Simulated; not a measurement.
# Zn2AgAuMn2Se2, PBE: a self-consistent calculation at fixed positions

Program: an electronic-structure code (development build), plane waves with its own PAW datasets. The cell is a stack of two films. It was generated, and needn't be a real material.

## Input

Lengths are in Å, energies in eV and positions fractional. Keys for the starting density, mixing and convergence are left out.

```yaml
crystal:
  lattice:
    - [4.14262, -0.040611, -0.019206]
    - [2.03614, 3.596884, -0.030202]
    - [-0.045837, -0.056765, 9.951072]
  atoms:
    - { symbol: Zn, position: [0.253624, 0.173442, 0.356474] }
    - { symbol: Zn, position: [0.530707, 0.403662, 0.179929] }
    - { symbol: Ag, position: [0.839836, 0.877138, 0.260671] }
    - { symbol: Au, position: [0.208329, 0.153213, 0.033432] }
    - { symbol: Mn, position: [0.724092, 0.579164, 0.53244] }
    - { symbol: Mn, position: [0.148952, 0.870015, 0.792174] }
    - { symbol: Se, position: [0.434157, 0.257851, 0.619843] }
    - { symbol: Se, position: [0.718582, 0.613666, 0.90327] }
kpoints:
  mp_grid: { grid: [5, 5, 2], shift: [0.5, 0.0, 0.0] }
magnetization:
  spin_polarized: false
scf:
  occupations: { method: fermi_dirac, width: 0.0169 }
  lower_state_search: "off"
hamiltonian:
  pseudopotentials: { kind: paw }
  xc: pbe
basis:
  ecutwfc: 420
```

## Result

- Free energy: -46108.1731 eV per cell, -5763.5216 eV per atom (its zero depends on the PAW datasets)
- Energy extrapolated to zero smearing: -46108.1675 eV per cell
- Valence electrons: 124
- k-points at the start of the run: 26
- Spin: not polarised

Electrons near each atom are the smooth valence density's integral over a sphere (radii in Å: Zn 1.40, Ag 1.40, Au 1.40, Mn 1.40, Se 1.40). The spheres may overlap, only waves up to 11 Å⁻¹ are summed, and the values aren't ionic charges.

| Atom | Electrons |
|---|---|
| Zn 1 | 11.40 |
| Zn 2 | 11.78 |
| Ag 3 | 18.43 |
| Au 4 | 17.98 |
| Mn 5 | 14.23 |
| Mn 6 | 14.20 |
| Se 7 | 15.04 |
| Se 8 | 15.22 |

Long-wave Fourier components of the smooth valence density, as its integral over the cell times exp(-iG·r), in electrons:

| h k l | d, Å | Re | Im |
|---|---|---|---|
| 0 0 1 | 9.950 | 5.29 | -5.33 |
| 0 0 2 | 4.975 | -4.22 | -1.51 |
| 1 0 0 | 3.625 | -6.69 | 0.57 |
| 0 1 0 | 3.616 | 2.60 | -4.92 |
| 1 1 0 | 3.564 | -13.9 | -8.12 |
| 0 1 -1 | 3.412 | 14.6 | 11.6 |
| 1 0 -1 | 3.409 | 1.99 | -4.50 |
| 1 0 1 | 3.403 | 15.2 | -9.55 |
| 0 1 1 | 3.386 | -3.26 | -4.56 |
| 1 1 -1 | 3.370 | -7.84 | -19.9 |
| 1 1 1 | 3.341 | 18.4 | -5.47 |
| 0 0 3 | 3.317 | -0.10 | 22.8 |
| 0 1 -2 | 2.942 | 4.14 | -20.2 |
| 1 0 -2 | 2.933 | -4.10 | -17.1 |

This state isn't known to be the ground state.
